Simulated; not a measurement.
# Cd2Ti2O6, r2SCAN: a self-consistent calculation at fixed positions

Program: an electronic-structure code (development build), plane waves with its own PAW datasets. The cell matches entry 1010902 of the Crystallography Open Database, at 1.008 times its volume per atom.

## Input

Lengths are in Å, energies in eV and positions fractional. Keys for the starting density, mixing and convergence are left out.

```yaml
crystal:
  lattice:
    - [7.52095415, 0.0, 0.0]
    - [0.0, 3.76047707, 0.0]
    - [0.0, 0.0, 3.76047707]
  atoms:
    - { symbol: Cd, position: [0.0, 0.0, 0.0] }
    - { symbol: Cd, position: [0.5, 0.0, 0.0] }
    - { symbol: Ti, position: [0.25, 0.5, 0.5] }
    - { symbol: Ti, position: [0.75, 0.5, 0.5] }
    - { symbol: O, position: [0.0, 0.0, 0.5] }
    - { symbol: O, position: [0.5, 0.0, 0.5] }
    - { symbol: O, position: [0.25, 0.0, 0.0] }
    - { symbol: O, position: [0.75, 0.0, 0.0] }
    - { symbol: O, position: [0.0, 0.5, 0.0] }
    - { symbol: O, position: [0.5, 0.5, 0.0] }
kpoints:
  mp_grid: { grid: [3, 5, 5], shift: [0.0, 0.0, 0.0] }
magnetization:
  spin_polarized: true
scf:
  occupations: { method: fermi_dirac }
hamiltonian:
  pseudopotentials: { kind: paw }
  xc: r2scan
basis:
  ecutwfc: 500
```

## Result

- Free energy: -24943.1858 eV per cell, -2494.3186 eV per atom (its zero depends on the PAW datasets)
- Energy extrapolated to zero smearing: -24943.0847 eV per cell
- Valence electrons: 100
- k-points at the start of the run: 12
- Spin: collinear
- Total spin moment of the cell: about 2.9 μB

Electrons near each atom are the smooth valence density's integral over a sphere (radii in Å: Cd 1.40, Ti 1.40, O 0.95). The spheres may overlap, only waves up to 11 Å⁻¹ are summed, and the values aren't ionic charges. The spin moments are the program's own, from other spheres that don't overlap.

| Atom | Electrons | Spin moment, μB |
|---|---|---|
| Cd 1 | 20.82 | 0.00 |
| Cd 2 | 20.82 | 0.00 |
| Ti 3 | 10.24 | 1.35 |
| Ti 4 | 10.24 | 1.35 |
| O 5 | 5.83 | -0.02 |
| O 6 | 5.83 | -0.02 |
| O 7 | 5.82 | -0.03 |
| O 8 | 5.82 | -0.03 |
| O 9 | 5.83 | -0.02 |
| O 10 | 5.83 | -0.02 |

Long-wave Fourier components of the smooth valence density, as the integral over the cell of the density times exp(-iG·r), in electrons:

| h k l | d, Å | Re | Im |
|---|---|---|---|
| 2 0 0 | 3.760 | 23.8 | 0.00 |
| 0 0 1 | 3.760 | 23.8 | 0.00 |
| 0 1 0 | 3.760 | 23.8 | 0.00 |
| 2 0 1 | 2.659 | 29.2 | 0.00 |
| 2 0 -1 | 2.659 | 29.2 | 0.00 |
| 2 1 0 | 2.659 | 29.2 | 0.00 |
| 2 -1 0 | 2.659 | 29.2 | 0.00 |
| 0 1 1 | 2.659 | 29.2 | 0.00 |
| 0 1 -1 | 2.659 | 29.2 | 0.00 |
| 2 1 1 | 2.171 | -10.7 | 0.00 |
| 2 1 -1 | 2.171 | -10.7 | 0.00 |
| 2 -1 1 | 2.171 | -10.7 | 0.00 |
| 2 -1 -1 | 2.171 | -10.7 | 0.00 |
| 4 0 0 | 1.880 | 43.0 | 0.00 |

This state isn't known to be the ground state.
